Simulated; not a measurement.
# Sr2N4C2, PBE: a self-consistent calculation at fixed positions

Program: an electronic-structure code (development build), plane waves with its own PAW datasets. The cell is disordered. It was generated, and needn't be a real material.

## Input

Lengths are in Å, energies in eV and positions fractional. Keys for the starting density, mixing and convergence are left out.

```yaml
crystal:
  lattice:
    - [4.984021, 0.260605, 0.739396]
    - [-1.270242, 5.423156, -0.210535]
    - [0.209187, 0.654653, 5.052994]
  atoms:
    - { symbol: Sr, position: [0.730215, 0.98911, 0.541284] }
    - { symbol: Sr, position: [0.322744, 0.424481, 0.143448] }
    - { symbol: "N", position: [0.870063, 0.549673, 0.785858] }
    - { symbol: "N", position: [0.808844, 0.784009, 0.053229] }
    - { symbol: "N", position: [0.810818, 0.237083, 0.022146] }
    - { symbol: "N", position: [0.565089, 0.475814, 0.592936] }
    - { symbol: C, position: [0.179095, 0.987819, 0.80289] }
    - { symbol: C, position: [0.472122, 0.957752, 0.09308] }
kpoints:
  mp_grid: { grid: [4, 4, 4], shift: [0.0, 0.5, 0.5] }
magnetization:
  spin_polarized: false
scf:
  occupations: { method: fermi_dirac }
  lower_state_search: "off"
hamiltonian:
  pseudopotentials: { kind: paw }
  xc: pbe
basis:
  ecutwfc: 420
```

## Result

- Free energy: -9111.5555 eV per cell, -1138.9444 eV per atom (its zero depends on the PAW datasets)
- Energy extrapolated to zero smearing: -9111.5086 eV per cell
- Valence electrons: 48
- k-points at the start of the run: 32
- Spin: not polarised

Electrons near each atom are the smooth valence density's integral over a sphere (radii in Å: Sr 1.40, N 1.02, C 1.06). The spheres may overlap, only waves up to 11 Å⁻¹ are summed, and the values aren't ionic charges.

| Atom | Electrons |
|---|---|
| Sr 1 | 8.03 |
| Sr 2 | 7.97 |
| N 3 | 4.27 |
| N 4 | 4.35 |
| N 5 | 4.38 |
| N 6 | 4.37 |
| C 7 | 3.06 |
| C 8 | 3.18 |

Long-wave Fourier components of the smooth valence density, as the integral over the cell of the density times exp(-iG·r), in electrons:

| h k l | d, Å | Re | Im |
|---|---|---|---|
| 0 1 0 | 5.445 | 0.09 | -1.18 |
| 0 0 1 | 4.970 | 6.87 | 2.16 |
| 1 0 0 | 4.851 | -3.82 | 10.1 |
| 1 -1 0 | 4.046 | 4.82 | 2.82 |
| 1 0 1 | 3.907 | -1.68 | 0.47 |
| 0 1 1 | 3.905 | -4.43 | -0.24 |
| 0 1 -1 | 3.474 | -0.12 | -1.48 |
| 1 1 0 | 3.309 | -1.11 | 5.26 |
| 1 -1 1 | 3.284 | 5.75 | -3.04 |
| 1 0 -1 | 3.155 | 7.73 | -6.64 |
| 1 1 1 | 3.075 | 2.75 | -0.40 |
| 1 -1 -1 | 3.010 | -8.19 | 0.05 |
| 0 2 0 | 2.722 | 9.48 | 5.07 |
| 1 -2 0 | 2.607 | -8.10 | 1.37 |

This state isn't known to be the ground state.
